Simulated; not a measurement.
# Ho2Si4Co2, a composed functional: a self-consistent calculation at fixed positions

Program: an electronic-structure code (development build), plane waves with its own PAW datasets. The cell is disordered. It was generated, and needn't be a real material.

## Input

Lengths are in Å, energies in eV and positions fractional. Keys for the starting density, mixing and convergence are left out.

```yaml
crystal:
  lattice:
    - [5.911222, 0.587432, -0.469435]
    - [-0.417305, 5.65464, 0.560855]
    - [0.056795, -0.031422, 4.065007]
  atoms:
    - { symbol: Ho, position: [0.366737, 0.203888, 0.657234] }
    - { symbol: Ho, position: [0.879739, 0.255565, 0.939053] }
    - { symbol: Si, position: [0.569775, 0.959063, 0.212441] }
    - { symbol: Si, position: [0.20019, 0.895748, 0.133947] }
    - { symbol: Si, position: [0.075732, 0.558782, 0.399579] }
    - { symbol: Si, position: [0.918281, 0.924432, 0.466136] }
    - { symbol: Co, position: [0.839425, 0.745844, 0.973711] }
    - { symbol: Co, position: [0.650869, 0.573631, 0.447227] }
kpoints:
  mp_grid: { grid: [3, 3, 5], shift: [0.0, 0.0, 0.5] }
magnetization:
  spin_polarized: false
scf:
  occupations: { method: fermi_dirac, width: 0.0131 }
  lower_state_search: "off"
hamiltonian:
  pseudopotentials: { kind: paw }
  xc:
    exchange: { pbe: { weight: 1.0, kappa: 1.206, mu: 0.2408 } }
    correlation: pbe
basis:
  ecutwfc: 420
```

## Result

- Free energy: -35545.3736 eV per cell, -4443.1717 eV per atom (its zero depends on the PAW datasets)
- Energy extrapolated to zero smearing: -35545.3548 eV per cell
- Valence electrons: 92
- k-points at the start of the run: 23
- Spin: not polarised

Electrons near each atom are the smooth valence density's integral over a sphere (radii in Å: Ho 1.40, Si 1.40, Co 1.39). The spheres may overlap, only waves up to 11 Å⁻¹ are summed, and the values aren't ionic charges.

| Atom | Electrons |
|---|---|
| Ho 1 | 19.18 |
| Ho 2 | 19.20 |
| Si 3 | 3.92 |
| Si 4 | 3.89 |
| Si 5 | 3.69 |
| Si 6 | 4.09 |
| Co 7 | 17.20 |
| Co 8 | 16.62 |

Long-wave Fourier components of the smooth valence density, as its integral over the cell times exp(-iG·r), in electrons:

| h k l | d, Å | Re | Im |
|---|---|---|---|
| 1 0 0 | 5.944 | 3.70 | 23.5 |
| 0 1 0 | 5.673 | -4.81 | -8.37 |
| 1 1 0 | 4.153 | -14.6 | -9.66 |
| 1 -1 0 | 4.057 | 19.2 | -17.3 |
| 0 0 1 | 4.040 | 4.95 | 12.0 |
| 1 0 -1 | 3.451 | 21.1 | 16.1 |
| 0 1 1 | 3.442 | 27.8 | 6.70 |
| 1 0 1 | 3.241 | 33.1 | 14.5 |
| 0 1 -1 | 3.158 | -8.61 | -4.00 |
| 1 -1 -1 | 3.036 | -19.1 | 11.4 |
| 2 0 0 | 2.972 | -9.05 | 25.0 |
| 1 1 1 | 2.924 | -2.92 | -4.85 |
| 1 1 -1 | 2.868 | 8.25 | 12.3 |
| 0 2 0 | 2.837 | -26.5 | -15.3 |

This state isn't known to be the ground state.
